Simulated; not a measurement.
# Os4Se8S, a composed functional: a self-consistent calculation at fixed positions

Program: an electronic-structure code (development build), plane waves with its own PAW datasets. The cell is a crystal's, with a point defect. It was generated, and needn't be a real material.

## Input

Lengths are in Å, energies in eV and positions fractional. Keys for the starting density, mixing and convergence are left out.

```yaml
crystal:
  lattice:
    - [6.116756, -0.124801, 0.160927]
    - [-0.124801, 6.159587, 0.091212]
    - [0.160927, 0.091212, 5.963757]
  atoms:
    - { symbol: Os, position: [0.971159, 0.003137, 0.996342] }
    - { symbol: Os, position: [0.512735, 0.986852, 0.48007] }
    - { symbol: Os, position: [0.468678, 0.53138, 0.014649] }
    - { symbol: Os, position: [0.954745, 0.472272, 0.511426] }
    - { symbol: Se, position: [0.395291, 0.360396, 0.397346] }
    - { symbol: Se, position: [0.116939, 0.604188, 0.883107] }
    - { symbol: Se, position: [0.878092, 0.116662, 0.583121] }
    - { symbol: Se, position: [0.624342, 0.878722, 0.123457] }
    - { symbol: Se, position: [0.607306, 0.593496, 0.593331] }
    - { symbol: Se, position: [0.902702, 0.34864, 0.093467] }
    - { symbol: Se, position: [0.075702, 0.859515, 0.367993] }
    - { symbol: Se, position: [0.370112, 0.123097, 0.902438] }
    - { symbol: S, position: [0.27974, 0.687115, 0.636143] }
kpoints:
  mp_grid: { grid: [3, 3, 3], shift: [0.0, 0.5, 0.0] }
magnetization:
  spin_polarized: false
scf:
  occupations: { method: fermi_dirac }
  lower_state_search: "off"
hamiltonian:
  pseudopotentials: { kind: paw }
  xc: { exchange: r2scan, correlation: pbe }
basis:
  ecutwfc: 500
```

## Result

- Free energy: -90298.4961 eV per cell, -6946.0382 eV per atom (its zero depends on the PAW datasets)
- Energy extrapolated to zero smearing: -90298.4202 eV per cell
- Valence electrons: 198
- k-points at the start of the run: 14
- Spin: not polarised

Electrons near each atom are the smooth valence density's integral over a sphere (radii in Å: Os 1.40, Se 1.40, S 1.32). The spheres may overlap, only waves up to 11 Å⁻¹ are summed, and the values aren't ionic charges.

| Atom | Electrons |
|---|---|
| Os 1 | 15.17 |
| Os 2 | 15.04 |
| Os 3 | 14.95 |
| Os 4 | 15.21 |
| Se 5 | 15.39 |
| Se 6 | 16.27 |
| Se 7 | 15.53 |
| Se 8 | 15.62 |
| Se 9 | 15.80 |
| Se 10 | 15.45 |
| Se 11 | 15.36 |
| Se 12 | 15.14 |
| S 13 | 6.83 |

Long-wave Fourier components of the smooth valence density, as its integral over the cell times exp(-iG·r), in electrons:

| h k l | d, Å | Re | Im |
|---|---|---|---|
| 0 1 0 | 6.153 | -1.82 | 0.90 |
| 1 0 0 | 6.106 | 1.53 | 1.86 |
| 0 0 1 | 5.955 | -3.89 | -2.31 |
| 1 -1 0 | 4.428 | -0.37 | 11.6 |
| 1 0 1 | 4.384 | 10.1 | -5.89 |
| 0 1 1 | 4.349 | 3.19 | -8.72 |
| 1 1 0 | 4.246 | 5.76 | 2.99 |
| 0 1 -1 | 4.213 | 3.40 | 7.81 |
| 1 0 -1 | 4.152 | -2.34 | -9.23 |
| 1 -1 1 | 3.582 | 3.65 | 2.35 |
| 1 1 1 | 3.559 | 0.49 | 2.84 |
| 1 -1 -1 | 3.526 | 2.26 | 13.0 |
| 1 1 -1 | 3.364 | -4.93 | -1.08 |
| 0 2 0 | 3.077 | 35.4 | -0.87 |

This state isn't known to be the ground state.
